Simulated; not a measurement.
# F8Sr, r2SCAN: a self-consistent calculation at fixed positions

Program: an electronic-structure code (development build), plane waves with its own PAW datasets. The system is an isolated atom, molecule or cluster in a periodic box.

## Input

Lengths are in Å, energies in eV and positions fractional. Keys for the starting density, mixing and convergence are left out.

```yaml
crystal:
  lattice:
    - [14.530428, 0.0, 0.0]
    - [0.0, 14.530428, 0.0]
    - [0.0, 0.0, 14.530428]
  atoms:
    - { symbol: F, position: [0.381303971, 0.433059449, 0.409952024] }
    - { symbol: F, position: [0.566940551, 0.381303971, 0.409952024] }
    - { symbol: F, position: [0.433059449, 0.618696029, 0.409952024] }
    - { symbol: F, position: [0.618696029, 0.566940551, 0.409952024] }
    - { symbol: F, position: [0.566940551, 0.618696029, 0.590047976] }
    - { symbol: F, position: [0.618696029, 0.433059449, 0.590047976] }
    - { symbol: F, position: [0.433059449, 0.381303971, 0.590047976] }
    - { symbol: F, position: [0.381303971, 0.566940551, 0.590047976] }
    - { symbol: Sr, position: [0.5, 0.5, 0.5] }
kpoints:
  mp_grid: { grid: [1, 1, 1], shift: [0.0, 0.0, 0.0] }
magnetization:
  spin_polarized: false
scf:
  occupations: { method: fermi_dirac, width: 0.0109 }
  lower_state_search: "off"
hamiltonian:
  pseudopotentials: { kind: paw }
  xc: r2scan
basis:
  ecutwfc: 500
```

## Result

- Free energy: -10011.6906 eV per cell, -1112.4101 eV per atom (its zero depends on the PAW datasets)
- Energy extrapolated to zero smearing: -10011.6523 eV per cell
- Valence electrons: 66
- k-points at the start of the run: 1
- Spin: not polarised

Electrons near each atom are the smooth valence density's integral over a sphere (radii in Å: F 0.96, Sr 1.40). The spheres may overlap, only waves up to 11 Å⁻¹ are summed, and the values aren't ionic charges.

| Atom | Electrons |
|---|---|
| F 1 | 6.39 |
| F 2 | 6.39 |
| F 3 | 6.39 |
| F 4 | 6.39 |
| F 5 | 6.39 |
| F 6 | 6.39 |
| F 7 | 6.39 |
| F 8 | 6.39 |
| Sr 9 | 8.19 |

Long-wave Fourier components of the smooth valence density, as its integral over the cell times exp(-iG·r), in electrons:

| h k l | d, Å | Re | Im |
|---|---|---|---|
| 0 0 1 | 14.530 | -56.2 | 0.00 |
| 0 1 0 | 14.530 | -55.1 | 0.00 |
| 1 0 0 | 14.530 | -55.1 | 0.00 |
| 0 1 1 | 10.275 | 47.1 | 0.00 |
| 0 1 -1 | 10.275 | 47.1 | 0.00 |
| 1 0 1 | 10.275 | 47.1 | 0.00 |
| 1 0 -1 | 10.275 | 47.1 | 0.00 |
| 1 1 0 | 10.275 | 45.7 | 0.00 |
| 1 -1 0 | 10.275 | 45.7 | 0.00 |
| 1 1 1 | 8.389 | -39.2 | 0.00 |
| 1 1 -1 | 8.389 | -39.2 | 0.00 |
| 1 -1 1 | 8.389 | -39.2 | 0.00 |
| 1 -1 -1 | 8.389 | -39.2 | 0.00 |
| 0 0 2 | 7.265 | 31.0 | 0.00 |

This state isn't known to be the ground state.
